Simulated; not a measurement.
# CrRh, r2SCAN: a self-consistent calculation at fixed positions

Program: an electronic-structure code (development build), plane waves with its own PAW datasets. The system is an isolated atom, molecule or cluster in a periodic box.

## Input

Lengths are in Å, energies in eV and positions fractional. Keys for the starting density, mixing and convergence are left out.

```yaml
crystal:
  lattice:
    - [14.35608, 0.0, 0.0]
    - [0.0, 10.622301, 0.0]
    - [0.0, 0.0, 11.019402]
  atoms:
    - { symbol: Cr, position: [0.337399457, 0.530328396, 0.577116349], spin: 6.0 }
    - { symbol: Rh, position: [0.662600543, 0.469671604, 0.422883651], spin: 3.0 }
kpoints:
  mp_grid: { grid: [1, 1, 1], shift: [0.0, 0.0, 0.0] }
magnetization:
  spin_polarized: true
scf:
  occupations: { method: fermi_dirac }
hamiltonian:
  pseudopotentials: { kind: paw }
  xc: r2scan
basis:
  ecutwfc: 500
```

## Result

- Free energy: -9789.1320 eV per cell, -4894.5660 eV per atom (its zero depends on the PAW datasets)
- Energy extrapolated to zero smearing: -9789.1137 eV per cell
- Valence electrons: 31
- k-points at the start of the run: 1
- Spin: collinear
- Total spin moment of the cell: about 3.0 μB

Electrons near each atom are the smooth valence density's integral over a sphere (radii in Å: Cr 1.40, Rh 1.40). The spheres may overlap, only waves up to 11 Å⁻¹ are summed, and the values aren't ionic charges. The spin moments are the program's own, from other spheres that don't overlap.

| Atom | Electrons | Spin moment, μB |
|---|---|---|
| Cr 1 | 12.78 | 5.67 |
| Rh 2 | 15.60 | -2.74 |

Long-wave Fourier components of the smooth valence density, as its integral over the cell times exp(-iG·r), in electrons:

| h k l | d, Å | Re | Im |
|---|---|---|---|
| 1 0 0 | 14.356 | -15.8 | 2.54 |
| 0 0 1 | 11.019 | -26.4 | -1.35 |
| 0 1 0 | 10.622 | -29.2 | -0.55 |
| 1 0 1 | 8.741 | 25.0 | -1.43 |
| 1 0 -1 | 8.741 | 1.91 | -2.80 |
| 1 1 0 | 8.539 | 19.6 | -2.06 |
| 1 -1 0 | 8.539 | 10.2 | -2.61 |
| 0 1 1 | 7.648 | 22.4 | 1.70 |
| 0 1 -1 | 7.648 | 27.4 | -0.79 |
| 2 0 0 | 7.178 | -12.9 | -2.38 |
| 1 1 1 | 6.750 | -26.4 | 0.89 |
| 1 1 -1 | 6.750 | -7.09 | 2.54 |
| 1 -1 1 | 6.750 | -20.9 | 1.74 |
| 1 -1 -1 | 6.750 | 3.49 | 2.60 |

This state isn't known to be the ground state.
